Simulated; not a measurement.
# Cl6Rb2V2, HSE06: a self-consistent calculation at fixed positions

Program: an electronic-structure code (development build), plane waves with its own PAW datasets. The cell is a known structure type with other elements put in, at an estimated volume. It was generated, and needn't be a real material.

## Input

Lengths are in Å, energies in eV and positions fractional. Keys for the starting density, mixing and convergence are left out.

```yaml
crystal:
  lattice:
    - [3.606122, 6.245986, 0.0]
    - [-3.606122, 6.245986, 0.0]
    - [0.0, 0.0, 6.016856]
  atoms:
    - { symbol: Cl, position: [0.1571, 0.1571, 0.25] }
    - { symbol: Cl, position: [0.8429, 0.3142, 0.75] }
    - { symbol: Cl, position: [0.6858, 0.1571, 0.25] }
    - { symbol: Cl, position: [0.8429, 0.8429, 0.75] }
    - { symbol: Cl, position: [0.1571, 0.6858, 0.25] }
    - { symbol: Cl, position: [0.3142, 0.8429, 0.75] }
    - { symbol: Rb, position: [0.6667, 0.6666, 0.25] }
    - { symbol: Rb, position: [0.3334, 0.3333, 0.75] }
    - { symbol: V, position: [0.0, 0.0, 0.0] }
    - { symbol: V, position: [0.0, 0.0, 0.5] }
kpoints:
  mp_grid: { grid: [2, 2, 2], shift: [0, 0, 0] }
magnetization:
  spin_polarized: false
scf:
  occupations: { method: methfessel_paxton, width: 0.0158 }
hamiltonian:
  pseudopotentials: { kind: paw }
  xc: hse06
basis:
  ecutwfc: 420
```

## Result

The hybrid ran on the mesh above. Its free energy and density were then corrected to a 3×3×3 mesh, by adding the change that a PBE run showed between the two meshes.

- Free energy: -18856.6883 eV per cell, -1885.6688 eV per atom (its zero depends on the PAW datasets)
- Valence electrons: 86
- k-points at the start of the run: 6
- Spin: not polarised

Electrons near each atom are the smooth valence density's integral over a sphere (radii in Å: Cl 1.28, Rb 1.40, V 1.40). The spheres may overlap, only waves up to 11 Å⁻¹ are summed, and the values aren't ionic charges.

| Atom | Electrons |
|---|---|
| Cl 1 | 6.28 |
| Cl 2 | 6.29 |
| Cl 3 | 6.29 |
| Cl 4 | 6.28 |
| Cl 5 | 6.29 |
| Cl 6 | 6.29 |
| Rb 7 | 7.43 |
| Rb 8 | 7.43 |
| V 9 | 12.02 |
| V 10 | 12.02 |

Long-wave Fourier components of the smooth valence density, as its integral over the cell times exp(-iG·r), in electrons:

| h k l | d, Å | Re | Im |
|---|---|---|---|
| 0 1 0 | 6.246 | 24.2 | 0.00 |
| 1 0 0 | 6.246 | 24.2 | 0.00 |
| 1 1 0 | 6.246 | 24.3 | 0.00 |
| 0 1 1 | 4.333 | 2.63 | 0.00 |
| 0 1 -1 | 4.333 | -2.63 | 0.00 |
| 1 0 1 | 4.333 | 2.63 | 0.00 |
| 1 0 -1 | 4.333 | -2.63 | 0.00 |
| 1 1 1 | 4.333 | -2.43 | 0.00 |
| 1 1 -1 | 4.333 | 2.43 | 0.00 |
| 1 -1 0 | 3.606 | 20.3 | -0.01 |
| 1 2 0 | 3.606 | 20.2 | 0.00 |
| 2 1 0 | 3.606 | 20.2 | 0.00 |
| 0 2 0 | 3.123 | 1.72 | 0.00 |
| 2 0 0 | 3.123 | 1.72 | 0.00 |

This state isn't known to be the ground state.
